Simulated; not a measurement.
# Tl2K2O2, PBE: a self-consistent calculation at fixed positions

Program: an electronic-structure code (development build), plane waves with its own PAW datasets. The cell matches entry 1528008 of the Crystallography Open Database, at 0.979 times its volume per atom.

## Input

Lengths are in Å, energies in eV and positions fractional. Keys for the starting density, mixing and convergence are left out.

```yaml
crystal:
  lattice:
    - [0.0, 3.595447, 0.0]
    - [6.389589, -1.797724, 0.0]
    - [1.772721, 0.0, -5.984607]
  atoms:
    - { symbol: Tl, position: [0.362, 0.724, 0.851] }
    - { symbol: Tl, position: [0.638, 0.276, 0.149] }
    - { symbol: K, position: [0.128, 0.256, 0.654] }
    - { symbol: K, position: [0.872, 0.744, 0.346] }
    - { symbol: O, position: [0.748, 0.496, 0.76] }
    - { symbol: O, position: [0.252, 0.504, 0.24] }
kpoints:
  mp_grid: { grid: [5, 3, 3], shift: [0.0, 0.0, 0.5] }
magnetization:
  spin_polarized: false
scf:
  occupations: { method: fermi_dirac }
  lower_state_search: "off"
hamiltonian:
  pseudopotentials: { kind: paw }
  xc: pbe
basis:
  ecutwfc: 420
```

## Result

- Free energy: -27099.3841 eV per cell, -4516.5640 eV per atom (its zero depends on the PAW datasets)
- Energy extrapolated to zero smearing: -27099.3841 eV per cell
- Valence electrons: 56
- k-points at the start of the run: 23
- Spin: not polarised

Electrons near each atom are the smooth valence density's integral over a sphere (radii in Å: Tl 1.40, K 1.40, O 0.95). The spheres may overlap, only waves up to 11 Å⁻¹ are summed, and the values aren't ionic charges.

| Atom | Electrons |
|---|---|
| Tl 1 | 11.26 |
| Tl 2 | 11.26 |
| K 3 | 7.91 |
| K 4 | 7.91 |
| O 5 | 5.54 |
| O 6 | 5.54 |

Long-wave Fourier components of the smooth valence density, as its integral over the cell times exp(-iG·r), in electrons:

| h k l | d, Å | Re | Im |
|---|---|---|---|
| 0 1 0 | 6.127 | -15.6 | 0.00 |
| 0 0 1 | 5.985 | 5.03 | 0.00 |
| 0 1 1 | 5.059 | -6.53 | 0.00 |
| 0 1 -1 | 3.778 | 1.54 | 0.00 |
| 1 0 0 | 3.450 | -2.63 | 0.00 |
| 1 -1 0 | 3.450 | -2.63 | 0.00 |
| 0 2 1 | 3.108 | 0.69 | 0.00 |
| 1 0 1 | 3.098 | -3.97 | 0.00 |
| 1 -1 -1 | 3.098 | -3.97 | 0.00 |
| 0 2 0 | 3.063 | -14.5 | 0.00 |
| 0 1 2 | 3.052 | -13.0 | 0.00 |
| 0 0 2 | 2.992 | -17.0 | 0.00 |
| 1 0 -1 | 2.891 | -14.1 | 0.00 |
| 1 -1 1 | 2.891 | -14.1 | 0.00 |

This state isn't known to be the ground state.
